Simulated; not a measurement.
# C8Rb8Pd4, r2SCAN: a self-consistent calculation at fixed positions

Program: an electronic-structure code (development build), plane waves with its own PAW datasets. The cell is strained, with displaced atoms. It was generated, and needn't be a real material.

## Input

Lengths are in Å, energies in eV and positions fractional. Keys for the starting density, mixing and convergence are left out.

```yaml
crystal:
  lattice:
    - [8.07856, 4.645629, -5.323103]
    - [-2.707409, 4.659856, 5.313466]
    - [5.381604, -0.011527, 5.306755]
  atoms:
    - { symbol: C, position: [0.416361, 0.612682, 0.153992] }
    - { symbol: C, position: [0.155322, 0.838547, 0.693325] }
    - { symbol: C, position: [0.901698, 0.087386, 0.201615] }
    - { symbol: C, position: [0.661539, 0.356487, 0.68484] }
    - { symbol: C, position: [0.349363, 0.663888, 0.316241] }
    - { symbol: C, position: [0.091479, 0.904798, 0.79699] }
    - { symbol: C, position: [0.835598, 0.133157, 0.322207] }
    - { symbol: C, position: [0.586384, 0.427079, 0.804187] }
    - { symbol: Rb, position: [0.418504, 0.2307, 0.458574] }
    - { symbol: Rb, position: [0.161225, 0.468104, 0.00572] }
    - { symbol: Rb, position: [0.92173, 0.732091, 0.462679] }
    - { symbol: Rb, position: [0.68685, 0.998867, 0.960236] }
    - { symbol: Rb, position: [0.326502, 0.015895, 0.032994] }
    - { symbol: Rb, position: [0.065815, 0.261178, 0.522845] }
    - { symbol: Rb, position: [0.791407, 0.528745, 0.01887] }
    - { symbol: Rb, position: [0.572157, 0.776593, 0.536604] }
    - { symbol: Pd, position: [0.996784, 0.00311, 0.021662] }
    - { symbol: Pd, position: [0.498947, 0.501246, 0.022202] }
    - { symbol: Pd, position: [0.264555, 0.758936, 0.481614] }
    - { symbol: Pd, position: [0.766199, 0.271327, 0.485208] }
kpoints:
  mp_grid: { grid: [2, 3, 3], shift: [0.0, 0.0, 0.0] }
magnetization:
  spin_polarized: false
scf:
  occupations: { method: methfessel_paxton, width: 0.0157 }
  lower_state_search: "off"
hamiltonian:
  pseudopotentials: { kind: paw }
  xc: r2scan
basis:
  ecutwfc: 500
```

## Result

- Free energy: -56177.4422 eV per cell, -2808.8721 eV per atom (its zero depends on the PAW datasets)
- Energy extrapolated to zero smearing: -56177.4422 eV per cell
- Valence electrons: 176
- k-points at the start of the run: 10
- Spin: not polarised

Electrons near each atom are the smooth valence density's integral over a sphere (radii in Å: C 1.06, Rb 1.40, Pd 1.40). The spheres may overlap, only waves up to 11 Å⁻¹ are summed, and the values aren't ionic charges.

| Atom | Electrons |
|---|---|
| C 1 | 4.08 |
| C 2 | 4.24 |
| C 3 | 4.42 |
| C 4 | 3.88 |
| C 5 | 3.93 |
| C 6 | 4.20 |
| C 7 | 4.35 |
| C 8 | 3.93 |
| Rb 9 | 7.47 |
| Rb 10 | 7.47 |
| Rb 11 | 7.48 |
| Rb 12 | 7.47 |
| Rb 13 | 7.47 |
| Rb 14 | 7.47 |
| Rb 15 | 7.48 |
| Rb 16 | 7.48 |
| Pd 17 | 17.54 |
| Pd 18 | 17.90 |
| Pd 19 | 17.66 |
| Pd 20 | 17.53 |

Long-wave Fourier components of the smooth valence density, as its integral over the cell times exp(-iG·r), in electrons:

| h k l | d, Å | Re | Im |
|---|---|---|---|
| 1 0 0 | 9.595 | -0.52 | 2.07 |
| 1 -1 0 | 7.020 | 2.22 | 1.27 |
| 0 0 1 | 7.010 | -0.25 | -9.20 |
| 0 1 0 | 6.691 | 0.07 | 0.63 |
| 1 0 1 | 6.686 | -4.18 | -0.18 |
| 0 1 1 | 5.909 | -1.04 | -0.04 |
| 1 -1 -1 | 5.312 | 34.7 | 1.38 |
| 2 -1 0 | 5.002 | 1.27 | 3.77 |
| 1 0 -1 | 4.997 | 0.53 | 0.72 |
| 2 0 0 | 4.798 | -0.46 | 5.87 |
| 1 1 1 | 4.791 | 2.24 | -0.24 |
| 1 -1 1 | 4.670 | 62.1 | -0.42 |
| 1 1 0 | 4.657 | 59.1 | -7.18 |
| 2 0 1 | 4.657 | 62.4 | -7.78 |

This state isn't known to be the ground state.
